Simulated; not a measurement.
# Lu4Rh8, a composed functional: a self-consistent calculation at fixed positions

Program: an electronic-structure code (development build), plane waves with its own PAW datasets. The cell is a known structure type with other elements put in, at an estimated volume. It was generated, and needn't be a real material.

## Input

Lengths are in Å, energies in eV and positions fractional. Keys for the starting density, mixing and convergence are left out.

```yaml
crystal:
  lattice:
    - [7.908778, 0.0, 0.0]
    - [0.0, 5.683455, 0.0]
    - [0.0, 0.0, 4.179011]
  atoms:
    - { symbol: Lu, position: [0.605, 0.713, 0.25] }
    - { symbol: Lu, position: [0.395, 0.287, 0.75] }
    - { symbol: Lu, position: [0.105, 0.787, 0.75] }
    - { symbol: Lu, position: [0.895, 0.213, 0.25] }
    - { symbol: Rh, position: [0.207, 0.029, 0.25] }
    - { symbol: Rh, position: [0.793, 0.971, 0.75] }
    - { symbol: Rh, position: [0.707, 0.471, 0.75] }
    - { symbol: Rh, position: [0.293, 0.529, 0.25] }
    - { symbol: Rh, position: [0.571, 0.163, 0.25] }
    - { symbol: Rh, position: [0.429, 0.837, 0.75] }
    - { symbol: Rh, position: [0.071, 0.337, 0.75] }
    - { symbol: Rh, position: [0.929, 0.663, 0.25] }
kpoints:
  mp_grid: { grid: [3, 3, 4], shift: [0.0, 0.0, 0.0] }
magnetization:
  spin_polarized: false
scf:
  occupations: { method: tetrahedron }
  lower_state_search: "off"
hamiltonian:
  pseudopotentials: { kind: paw }
  xc:
    exchange: { pbe: { weight: 1.0, kappa: 1.11, mu: 0.183 } }
    correlation: { pbe: { weight: 1.0, beta: 0.0858 } }
basis:
  ecutwfc: 420
```

## Result

- Free energy: -109693.8756 eV per cell, -9141.1563 eV per atom (its zero depends on the PAW datasets)
- Valence electrons: 236
- k-points at the start of the run: 12
- Spin: not polarised

Electrons near each atom are the smooth valence density's integral over a sphere (radii in Å: Lu 1.40, Rh 1.40). The spheres may overlap, only waves up to 11 Å⁻¹ are summed, and the values aren't ionic charges.

| Atom | Electrons |
|---|---|
| Lu 1 | 23.51 |
| Lu 2 | 23.51 |
| Lu 3 | 23.51 |
| Lu 4 | 23.51 |
| Rh 5 | 16.36 |
| Rh 6 | 16.36 |
| Rh 7 | 16.36 |
| Rh 8 | 16.36 |
| Rh 9 | 16.48 |
| Rh 10 | 16.48 |
| Rh 11 | 16.48 |
| Rh 12 | 16.48 |

Long-wave Fourier components of the smooth valence density, as the integral over the cell of the density times exp(-iG·r), in electrons:

| h k l | d, Å | Re | Im |
|---|---|---|---|
| 1 1 0 | 4.615 | 3.79 | 0.00 |
| 1 -1 0 | 4.615 | 3.79 | 0.00 |
| 2 0 0 | 3.954 | 7.86 | 0.00 |
| 1 0 1 | 3.695 | 20.6 | 0.00 |
| 1 0 -1 | 3.695 | -20.6 | 0.00 |
| 2 1 0 | 3.246 | 33.3 | 0.00 |
| 2 -1 0 | 3.246 | -33.3 | 0.00 |
| 1 1 1 | 3.098 | -22.2 | 0.00 |
| 1 1 -1 | 3.098 | 22.2 | 0.00 |
| 1 -1 1 | 3.098 | 22.2 | 0.00 |
| 1 -1 -1 | 3.098 | -22.2 | 0.00 |
| 0 2 0 | 2.842 | -40.2 | 0.00 |
| 1 2 0 | 2.674 | 19.2 | 0.00 |
| 1 -2 0 | 2.674 | -19.2 | 0.00 |

This state isn't known to be the ground state.
